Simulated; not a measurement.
# Pr2Hg2, PBE: a self-consistent calculation at fixed positions

Program: an electronic-structure code (development build), plane waves with its own PAW datasets. The cell is strained, with displaced atoms. It was generated, and needn't be a real material.

## Input

Lengths are in Å, energies in eV and positions fractional. Keys for the starting density, mixing and convergence are left out.

```yaml
crystal:
  lattice:
    - [7.757736, -0.005291, -0.14766]
    - [-0.002646, 3.913686, -0.052996]
    - [-0.07383, -0.052996, 3.927354]
  atoms:
    - { symbol: Pr, position: [0.25233, 0.460838, 0.597613] }
    - { symbol: Pr, position: [0.752108, 0.600591, 0.522695] }
    - { symbol: Hg, position: [0.033996, 0.941936, 0.941533] }
    - { symbol: Hg, position: [0.455144, 0.960434, 0.058158] }
kpoints:
  mp_grid: { grid: [3, 5, 5], shift: [0.0, 0.5, 0.0] }
magnetization:
  spin_polarized: false
scf:
  occupations: { method: fermi_dirac }
  lower_state_search: "off"
hamiltonian:
  pseudopotentials: { kind: paw }
  xc: pbe
basis:
  ecutwfc: 420
```

## Result

- Free energy: -41495.8140 eV per cell, -10373.9535 eV per atom (its zero depends on the PAW datasets)
- Energy extrapolated to zero smearing: -41495.3042 eV per cell
- Valence electrons: 66
- k-points at the start of the run: 38
- Spin: not polarised

Electrons near each atom are the smooth valence density's integral over a sphere (radii in Å: Pr 1.40, Hg 1.40). The spheres may overlap, only waves up to 11 Å⁻¹ are summed, and the values aren't ionic charges.

| Atom | Electrons |
|---|---|
| Pr 1 | 10.46 |
| Pr 2 | 10.36 |
| Hg 3 | 18.70 |
| Hg 4 | 18.66 |

Long-wave Fourier components of the smooth valence density, as its integral over the cell times exp(-iG·r), in electrons:

| h k l | d, Å | Re | Im |
|---|---|---|---|
| 1 0 0 | 7.754 | 0.30 | -9.10 |
| 0 0 1 | 3.924 | 14.3 | 5.56 |
| 0 1 0 | 3.913 | 15.1 | 11.7 |
| 2 0 0 | 3.877 | 11.2 | 2.22 |
| 1 0 -1 | 3.556 | -2.50 | -17.5 |
| 1 -1 0 | 3.496 | 3.39 | -7.07 |
| 1 1 0 | 3.490 | -3.85 | -3.74 |
| 1 0 1 | 3.449 | 2.78 | 2.16 |
| 2 0 -1 | 2.812 | 24.5 | 4.42 |
| 0 1 -1 | 2.809 | 29.1 | 8.14 |
| 2 -1 0 | 2.757 | 27.9 | -3.18 |
| 2 1 0 | 2.751 | 28.1 | 5.70 |
| 0 1 1 | 2.734 | 27.8 | 1.17 |
| 2 0 1 | 2.707 | 31.0 | -2.11 |

This state isn't known to be the ground state.
